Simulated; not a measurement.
# RhLa2In8, BLYP +U: a self-consistent calculation at fixed positions

Program: an electronic-structure code (development build), plane waves with its own PAW datasets. The cell matches entry 4000241 of the Crystallography Open Database, at 0.993 times its volume per atom.

## Input

Lengths are in Å, energies in eV and positions fractional. Keys for the starting density, mixing and convergence are left out.

```yaml
crystal:
  lattice:
    - [4.686258, 0.0, 0.0]
    - [0.0, 4.686258, 0.0]
    - [0.0, 0.0, 12.313147]
  atoms:
    - { symbol: Rh, position: [0.0, 0.0, 0.0] }
    - { symbol: La, position: [0.0, 0.0, 0.30627] }
    - { symbol: La, position: [0.0, 0.0, 0.69373] }
    - { symbol: In, position: [0.5, 0.0, 0.5] }
    - { symbol: In, position: [0.0, 0.5, 0.5] }
    - { symbol: In, position: [0.5, 0.0, 0.11788] }
    - { symbol: In, position: [0.0, 0.5, 0.11788] }
    - { symbol: In, position: [0.5, 0.0, 0.88212] }
    - { symbol: In, position: [0.0, 0.5, 0.88212] }
    - { symbol: In, position: [0.5, 0.5, 0.30368] }
    - { symbol: In, position: [0.5, 0.5, 0.69632] }
kpoints:
  mp_grid: { grid: [4, 4, 2], shift: [0.0, 0.0, 0.0] }
magnetization:
  spin_polarized: false
scf:
  occupations: { method: fermi_dirac }
  lower_state_search: "off"
hamiltonian:
  pseudopotentials: { kind: paw }
  xc: blyp
  hubbard:
    projectors: all-electron-ortho-atomic
    sites: [{ species: La, l: d, u_eff: 3.79 }]
basis:
  ecutwfc: 420
```

## Result

- Free energy: -63862.3545 eV per cell, -5805.6686 eV per atom (its zero depends on the PAW datasets)
- Energy extrapolated to zero smearing: -63862.2690 eV per cell
- Valence electrons: 143
- k-points at the start of the run: 12
- Spin: not polarised

Electrons near each atom are the smooth valence density's integral over a sphere (radii in Å: Rh 1.40, La 1.40, In 1.40). The spheres may overlap, only waves up to 11 Å⁻¹ are summed, and the values aren't ionic charges.

| Atom | Electrons |
|---|---|
| Rh 1 | 16.36 |
| La 2 | 8.24 |
| La 3 | 8.24 |
| In 4 | 11.54 |
| In 5 | 11.54 |
| In 6 | 11.59 |
| In 7 | 11.59 |
| In 8 | 11.59 |
| In 9 | 11.59 |
| In 10 | 11.57 |
| In 11 | 11.57 |

Eigenvalues of the Hubbard occupation matrices (for one spin):

- La 2 5d: 0.21 0.22 0.24 0.24 0.27
- La 3 5d: 0.21 0.22 0.24 0.24 0.27

Long-wave Fourier components of the smooth valence density, as its integral over the cell times exp(-iG·r), in electrons:

| h k l | d, Å | Re | Im |
|---|---|---|---|
| 0 0 1 | 12.313 | 13.1 | 0.00 |
| 0 0 2 | 6.157 | 11.4 | 0.00 |
| 0 1 0 | 4.686 | 7.56 | 0.00 |
| 1 0 0 | 4.686 | 7.56 | 0.00 |
| 0 1 1 | 4.380 | 15.7 | 0.00 |
| 0 1 -1 | 4.380 | 15.7 | 0.00 |
| 1 0 1 | 4.380 | 15.7 | 0.00 |
| 1 0 -1 | 4.380 | 15.7 | 0.00 |
| 0 0 3 | 4.104 | -2.00 | 0.00 |
| 0 1 2 | 3.729 | 18.4 | 0.00 |
| 0 1 -2 | 3.729 | 18.4 | 0.00 |
| 1 0 2 | 3.729 | 18.4 | 0.00 |
| 1 0 -2 | 3.729 | 18.4 | 0.00 |
| 1 1 0 | 3.314 | -12.1 | 0.00 |

This state isn't known to be the ground state.
